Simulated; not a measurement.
# Tl4Fe4O12, PBE +U: a self-consistent calculation at fixed positions

Program: an electronic-structure code (development build), plane waves with its own PAW datasets. The cell is a known structure type with other elements put in, at an estimated volume. It was generated, and needn't be a real material.

## Input

Lengths are in Å, energies in eV and positions fractional. Keys for the starting density, mixing and convergence are left out.

```yaml
crystal:
  lattice:
    - [2.75794228, 4.77689433, 0.0]
    - [-5.51588456, 9.55378865, 0.0]
    - [0.0, -3.18459257, 4.57829739]
  atoms:
    - { symbol: Tl, position: [0.0, 0.0, 0.0] }
    - { symbol: Tl, position: [0.0, 0.5, 0.0] }
    - { symbol: Tl, position: [0.5, 0.25, 0.5] }
    - { symbol: Tl, position: [0.5, 0.75, 0.5] }
    - { symbol: Fe, position: [0.22182, 0.11091, 0.66546] }
    - { symbol: Fe, position: [0.22182, 0.61091, 0.66546] }
    - { symbol: Fe, position: [0.72182, 0.36091, 0.16546] }
    - { symbol: Fe, position: [0.72182, 0.86091, 0.16546] }
    - { symbol: O, position: [0.40214, 0.26117, 0.86092] }
    - { symbol: O, position: [0.40214, 0.76117, 0.86092] }
    - { symbol: O, position: [0.93644, 0.20107, 0.86092] }
    - { symbol: O, position: [0.93644, 0.70107, 0.86092] }
    - { symbol: O, position: [0.52234, 0.46822, 0.86092] }
    - { symbol: O, position: [0.52234, 0.96822, 0.86092] }
    - { symbol: O, position: [0.43644, 0.01117, 0.36092] }
    - { symbol: O, position: [0.43644, 0.51117, 0.36092] }
    - { symbol: O, position: [0.02234, 0.45107, 0.36092] }
    - { symbol: O, position: [0.02234, 0.95107, 0.36092] }
    - { symbol: O, position: [0.90214, 0.21822, 0.36092] }
    - { symbol: O, position: [0.90214, 0.71822, 0.36092] }
kpoints:
  mp_grid: { grid: [4, 2, 4], shift: [0.0, 0.5, 0.5] }
magnetization:
  spin_polarized: true
scf:
  occupations: { method: fermi_dirac }
hamiltonian:
  pseudopotentials: { kind: paw }
  xc: pbe
  hubbard:
    projectors: all-electron-ortho-atomic
    sites: [{ species: Fe, l: d, u_eff: 1.38 }]
basis:
  ecutwfc: 420
```

## Result

- Free energy: -70490.6726 eV per cell, -3524.5336 eV per atom (its zero depends on the PAW datasets)
- Energy extrapolated to zero smearing: -70490.6068 eV per cell
- Valence electrons: 188
- k-points at the start of the run: 16 (the crystal's symmetry wasn't imposed)
- Spin: collinear
- Total spin moment of the cell: about 0.0 μB

Electrons near each atom are the smooth valence density's integral over a sphere (radii in Å: Tl 1.40, Fe 1.40, O 0.95). The spheres may overlap, only waves up to 11 Å⁻¹ are summed, and the values aren't ionic charges. The spin moments are the program's own, from other spheres that don't overlap.

| Atom | Electrons | Spin moment, μB |
|---|---|---|
| Tl 1 | 11.17 | 0.00 |
| Tl 2 | 11.17 | 0.00 |
| Tl 3 | 11.17 | 0.00 |
| Tl 4 | 11.17 | 0.00 |
| Fe 5 | 16.04 | 3.50 |
| Fe 6 | 16.04 | 3.50 |
| Fe 7 | 16.04 | -3.50 |
| Fe 8 | 16.04 | -3.50 |
| O 9 | 5.63 | 0.04 |
| O 10 | 5.63 | 0.04 |
| O 11 | 5.63 | 0.04 |
| O 12 | 5.63 | 0.04 |
| O 13 | 5.63 | 0.04 |
| O 14 | 5.63 | 0.04 |
| O 15 | 5.63 | -0.04 |
| O 16 | 5.63 | -0.04 |
| O 17 | 5.63 | -0.04 |
| O 18 | 5.63 | -0.04 |
| O 19 | 5.63 | -0.04 |
| O 20 | 5.63 | -0.04 |

Long-wave Fourier components of the smooth valence density, as its integral over the cell times exp(-iG·r), in electrons:

| h k l | d, Å | Re | Im |
|---|---|---|---|
| 1 2 0 | 3.921 | -25.3 | -30.8 |
| 1 0 -1 | 3.921 | -25.3 | 30.8 |
| 0 2 -1 | 3.921 | -25.3 | 30.8 |
| 1 0 1 | 2.788 | 49.0 | 15.9 |
| 0 2 1 | 2.788 | 49.0 | 15.9 |
| 1 2 -2 | 2.788 | 49.0 | -15.9 |
| 1 -2 0 | 2.758 | 49.0 | 0.00 |
| 2 2 -1 | 2.758 | 49.0 | 0.00 |
| 1 4 -1 | 2.758 | 49.0 | 0.00 |
| 2 2 0 | 2.362 | 16.0 | -13.3 |
| 1 4 0 | 2.362 | -16.0 | 13.3 |
| 1 -2 1 | 2.362 | -16.0 | 13.3 |
| 1 -2 -1 | 2.362 | 16.0 | 13.3 |
| 2 2 -2 | 2.362 | -16.0 | -13.3 |

This state isn't known to be the ground state.
